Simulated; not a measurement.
# Ba2ReO6Mn, PBE +U: a self-consistent calculation at fixed positions

Program: an electronic-structure code (development build), plane waves with its own PAW datasets. The cell is a known structure type with other elements put in, at an estimated volume. It was generated, and needn't be a real material.

## Input

Lengths are in Å, energies in eV and positions fractional. Keys for the starting density, mixing and convergence are left out.

```yaml
crystal:
  lattice:
    - [0.0, 4.02243341, 4.02243341]
    - [4.02243341, 0.0, 4.02243341]
    - [4.02243341, 4.02243341, 0.0]
  atoms:
    - { symbol: Ba, position: [0.25, 0.25, 0.25] }
    - { symbol: Ba, position: [0.75, 0.75, 0.75] }
    - { symbol: Re, position: [0.0, 0.0, 0.0] }
    - { symbol: O, position: [0.7575, 0.2425, 0.2425] }
    - { symbol: O, position: [0.2425, 0.7575, 0.2425] }
    - { symbol: O, position: [0.2425, 0.7575, 0.7575] }
    - { symbol: O, position: [0.7575, 0.2425, 0.7575] }
    - { symbol: O, position: [0.2425, 0.2425, 0.7575] }
    - { symbol: O, position: [0.7575, 0.7575, 0.2425] }
    - { symbol: Mn, position: [0.5, 0.5, 0.5] }
kpoints:
  mp_grid: { grid: [4, 4, 4], shift: [0.0, 0.0, 0.0] }
magnetization:
  spin_polarized: false
scf:
  occupations: { method: gaussian, width: 0.2525 }
hamiltonian:
  pseudopotentials: { kind: paw }
  xc: pbe
  hubbard:
    projectors: all-electron-ortho-atomic
    sites:
      - { species: Mn, l: d, u_eff: 1.41 }
      - { species: Re, l: d, u_eff: 1.12 }
basis:
  ecutwfc: 420
```

## Result

- Free energy: -30074.1234 eV per cell, -3007.4123 eV per atom (its zero depends on the PAW datasets)
- Energy extrapolated to zero smearing: -30074.0608 eV per cell
- Valence electrons: 86
- k-points at the start of the run: 8
- Spin: not polarised

Electrons near each atom are the smooth valence density's integral over a sphere (radii in Å: Ba 1.40, Re 1.40, O 0.95, Mn 1.40). The spheres may overlap, only waves up to 11 Å⁻¹ are summed, and the values aren't ionic charges.

| Atom | Electrons |
|---|---|
| Ba 1 | 7.42 |
| Ba 2 | 7.42 |
| Re 3 | 14.46 |
| O 4 | 5.71 |
| O 5 | 5.71 |
| O 6 | 5.71 |
| O 7 | 5.71 |
| O 8 | 5.71 |
| O 9 | 5.71 |
| Mn 10 | 14.72 |

Eigenvalues of the Hubbard occupation matrices (for one spin):

- Re 3 5d: 0.41 0.41 0.55 0.55 0.55
- Mn 10 3d: 0.18 0.18 0.81 0.81 0.81

Long-wave Fourier components of the smooth valence density, as its integral over the cell times exp(-iG·r), in electrons:

| h k l | d, Å | Re | Im |
|---|---|---|---|
| 0 0 1 | 4.645 | 0.10 | 0.00 |
| 0 1 0 | 4.645 | 0.10 | 0.00 |
| 1 0 0 | 4.645 | 0.10 | 0.00 |
| 1 1 1 | 4.645 | 0.10 | 0.00 |
| 0 1 1 | 4.022 | 21.9 | 0.00 |
| 1 0 1 | 4.022 | 21.9 | 0.00 |
| 1 1 0 | 4.022 | 21.9 | 0.00 |
| 0 1 -1 | 2.844 | 15.2 | 0.00 |
| 1 0 -1 | 2.844 | 15.2 | 0.00 |
| 1 1 2 | 2.844 | 15.2 | 0.00 |
| 1 2 1 | 2.844 | 15.2 | 0.00 |
| 1 -1 0 | 2.844 | 15.2 | 0.00 |
| 2 1 1 | 2.844 | 15.2 | 0.00 |
| 0 1 2 | 2.426 | -3.10 | 0.00 |

This state isn't known to be the ground state.
